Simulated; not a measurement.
# Bi4Au2, PBEsol: a self-consistent calculation at fixed positions

Program: an electronic-structure code (development build), plane waves with its own PAW datasets. The cell is a known structure type with other elements put in, at an estimated volume, with no exact symmetry. It was generated, and needn't be a real material.

## Input

Lengths are in Å, energies in eV and positions fractional. Keys for the starting density, mixing and convergence are left out.

```yaml
crystal:
  lattice:
    - [-0.05621711, 4.29405011, -0.02453441]
    - [6.68501088, -2.23128427, 0.11145]
    - [1.20333411, 0.01559755, -5.56096346]
  atoms:
    - { symbol: Bi, position: [0.146089, 0.362208, 0.776588] }
    - { symbol: Bi, position: [0.735499, 0.675754, 0.285508] }
    - { symbol: Bi, position: [0.574898, 0.099862, 0.288776] }
    - { symbol: Bi, position: [0.444513, 0.896054, 0.835304] }
    - { symbol: Au, position: [0.245885, 0.428009, 0.221929] }
    - { symbol: Au, position: [0.837716, 0.555574, 0.802001] }
kpoints:
  mp_grid: { grid: [5, 3, 3], shift: [0.5, 0.0, 0.5] }
magnetization:
  spin_polarized: false
scf:
  occupations: { method: fermi_dirac }
  lower_state_search: "off"
hamiltonian:
  pseudopotentials: { kind: paw }
  xc: pbesol
basis:
  ecutwfc: 420
```

## Result

- Free energy: -74978.3189 eV per cell, -12496.3865 eV per atom (its zero depends on the PAW datasets)
- Energy extrapolated to zero smearing: -74978.2670 eV per cell
- Valence electrons: 98
- k-points at the start of the run: 23
- Spin: not polarised

Electrons near each atom are the smooth valence density's integral over a sphere (radii in Å: Bi 1.40, Au 1.40). The spheres may overlap, only waves up to 11 Å⁻¹ are summed, and the values aren't ionic charges.

| Atom | Electrons |
|---|---|
| Bi 1 | 13.26 |
| Bi 2 | 13.04 |
| Bi 3 | 12.79 |
| Bi 4 | 12.79 |
| Au 5 | 18.15 |
| Au 6 | 18.26 |

Long-wave Fourier components of the smooth valence density, as its integral over the cell times exp(-iG·r), in electrons:

| h k l | d, Å | Re | Im |
|---|---|---|---|
| 0 1 0 | 6.525 | -24.8 | 0.32 |
| 0 0 1 | 5.578 | 10.7 | -1.84 |
| 0 1 1 | 4.725 | -10.5 | -1.53 |
| 1 -1 0 | 4.112 | -5.14 | 6.75 |
| 1 0 0 | 4.045 | -5.47 | 1.03 |
| 0 1 -1 | 3.879 | 0.89 | 4.80 |
| 1 -1 -1 | 3.394 | -11.8 | 14.6 |
| 1 0 1 | 3.392 | -0.10 | 8.33 |
| 0 2 0 | 3.263 | 15.8 | 3.52 |
| 1 -1 1 | 3.231 | 4.54 | -10.4 |
| 1 0 -1 | 3.169 | 2.10 | -16.1 |
| 1 -2 0 | 3.098 | -34.6 | -4.05 |
| 0 2 1 | 3.095 | -6.33 | 12.0 |
| 1 1 0 | 3.014 | -37.0 | -0.18 |

This state isn't known to be the ground state.
